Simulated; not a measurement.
# TeCs2Br6, a composed functional: a self-consistent calculation at fixed positions

Program: an electronic-structure code (development build), plane waves with its own PAW datasets. The cell is a known structure type with other elements put in, at an estimated volume. It was generated, and needn't be a real material.

## Input

Lengths are in Å, energies in eV and positions fractional. Keys for the starting density, mixing and convergence are left out.

```yaml
crystal:
  lattice:
    - [0.0, 5.343491, 5.343491]
    - [5.343491, 0.0, 5.343491]
    - [5.343491, 5.343491, 0.0]
  atoms:
    - { symbol: Te, position: [0.0, 0.0, 0.0] }
    - { symbol: Cs, position: [0.25, 0.25, 0.25] }
    - { symbol: Cs, position: [0.75, 0.75, 0.75] }
    - { symbol: Br, position: [0.76, 0.24, 0.24] }
    - { symbol: Br, position: [0.24, 0.76, 0.24] }
    - { symbol: Br, position: [0.24, 0.76, 0.76] }
    - { symbol: Br, position: [0.76, 0.24, 0.76] }
    - { symbol: Br, position: [0.24, 0.24, 0.76] }
    - { symbol: Br, position: [0.76, 0.76, 0.24] }
kpoints:
  mp_grid: { grid: [3, 3, 3], shift: [0.0, 0.0, 0.0] }
magnetization:
  spin_polarized: false
scf:
  occupations: { method: fermi_dirac }
  lower_state_search: "off"
hamiltonian:
  pseudopotentials: { kind: paw }
  xc: { exchange: { rpbe: 0.57, b88: 0.43 }, correlation: pbe }
basis:
  ecutwfc: 420
```

## Result

- Free energy: -35126.0089 eV per cell, -3902.8899 eV per atom (its zero depends on the PAW datasets)
- Energy extrapolated to zero smearing: -35126.0089 eV per cell
- Valence electrons: 76
- k-points at the start of the run: 4
- Spin: not polarised

Electrons near each atom are the smooth valence density's integral over a sphere (radii in Å: Te 1.40, Cs 1.40, Br 1.40). The spheres may overlap, only waves up to 11 Å⁻¹ are summed, and the values aren't ionic charges.

| Atom | Electrons |
|---|---|
| Te 1 | 14.12 |
| Cs 2 | 6.70 |
| Cs 3 | 6.70 |
| Br 4 | 6.15 |
| Br 5 | 6.15 |
| Br 6 | 6.15 |
| Br 7 | 6.15 |
| Br 8 | 6.15 |
| Br 9 | 6.15 |

Long-wave Fourier components of the smooth valence density, as its integral over the cell times exp(-iG·r), in electrons:

| h k l | d, Å | Re | Im |
|---|---|---|---|
| 0 0 1 | 6.170 | 15.7 | 0.00 |
| 0 1 0 | 6.170 | 15.7 | 0.00 |
| 1 0 0 | 6.170 | 15.7 | 0.00 |
| 1 1 1 | 6.170 | 15.7 | 0.00 |
| 0 1 1 | 5.343 | 11.5 | 0.00 |
| 1 0 1 | 5.343 | 11.5 | 0.00 |
| 1 1 0 | 5.343 | 11.5 | 0.00 |
| 0 1 -1 | 3.778 | 11.6 | 0.00 |
| 1 0 -1 | 3.778 | 11.6 | 0.00 |
| 1 1 2 | 3.778 | 11.6 | 0.00 |
| 1 2 1 | 3.778 | 11.6 | 0.00 |
| 1 -1 0 | 3.778 | 11.6 | 0.00 |
| 2 1 1 | 3.778 | 11.6 | 0.00 |
| 1 1 -1 | 3.222 | 9.36 | 0.00 |

This state isn't known to be the ground state.
